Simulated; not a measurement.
# SrSi2Cd2, a composed functional: a self-consistent calculation at fixed positions

Program: an electronic-structure code (development build), plane waves with its own PAW datasets. The cell is a known structure type with other elements put in, at an estimated volume, with no exact symmetry. It was generated, and needn't be a real material.

## Input

Lengths are in Å, energies in eV and positions fractional. Keys for the starting density, mixing and convergence are left out.

```yaml
crystal:
  lattice:
    - [0.00491924, 4.64880116, -0.00030066]
    - [4.64695353, 0.00491924, -0.01458404]
    - [2.34453413, 2.32724314, -5.94749168]
  atoms:
    - { symbol: Sr, position: [0.003539, 0.009405, 0.015184] }
    - { symbol: Si, position: [0.370121, 0.382334, 0.237637] }
    - { symbol: Si, position: [0.627412, 0.598138, 0.785498] }
    - { symbol: Cd, position: [0.767969, 0.222228, 0.504621] }
    - { symbol: Cd, position: [0.271475, 0.76637, 0.500994] }
kpoints:
  mp_grid: { grid: [4, 4, 3], shift: [0.0, 0.5, 0.5] }
magnetization:
  spin_polarized: false
scf:
  occupations: { method: gaussian, width: 0.0271 }
  lower_state_search: "off"
hamiltonian:
  pseudopotentials: { kind: paw }
  xc: { exchange: rpbe, correlation: lda }
basis:
  ecutwfc: 420
```

## Result

- Free energy: -21535.4579 eV per cell, -4307.0916 eV per atom (its zero depends on the PAW datasets)
- Energy extrapolated to zero smearing: -21535.4579 eV per cell
- Valence electrons: 58
- k-points at the start of the run: 24
- Spin: not polarised

Electrons near each atom are the smooth valence density's integral over a sphere (radii in Å: Sr 1.40, Si 1.40, Cd 1.40). The spheres may overlap, only waves up to 11 Å⁻¹ are summed, and the values aren't ionic charges.

| Atom | Electrons |
|---|---|
| Sr 1 | 7.98 |
| Si 2 | 3.17 |
| Si 3 | 3.12 |
| Cd 4 | 18.77 |
| Cd 5 | 18.76 |

Long-wave Fourier components of the smooth valence density, as its integral over the cell times exp(-iG·r), in electrons:

| h k l | d, Å | Re | Im |
|---|---|---|---|
| 0 0 1 | 5.940 | -27.0 | -0.17 |
| 0 1 1 | 4.337 | -1.09 | -1.05 |
| 1 0 1 | 4.329 | 2.65 | -0.51 |
| 1 0 0 | 4.329 | 2.94 | -0.12 |
| 0 1 0 | 4.318 | 7.38 | -0.45 |
| 1 1 1 | 3.290 | -20.5 | 2.09 |
| 1 -1 0 | 3.283 | -20.2 | 4.56 |
| 0 1 2 | 3.023 | 8.97 | -1.26 |
| 1 0 2 | 3.015 | 5.87 | -1.18 |
| 1 0 -1 | 3.014 | 6.70 | 0.38 |
| 0 1 -1 | 3.005 | 1.73 | 0.10 |
| 0 0 2 | 2.970 | 29.0 | -1.48 |
| 1 1 2 | 2.884 | 30.5 | -4.42 |
| 1 -1 -1 | 2.879 | 30.1 | -3.11 |

This state isn't known to be the ground state.
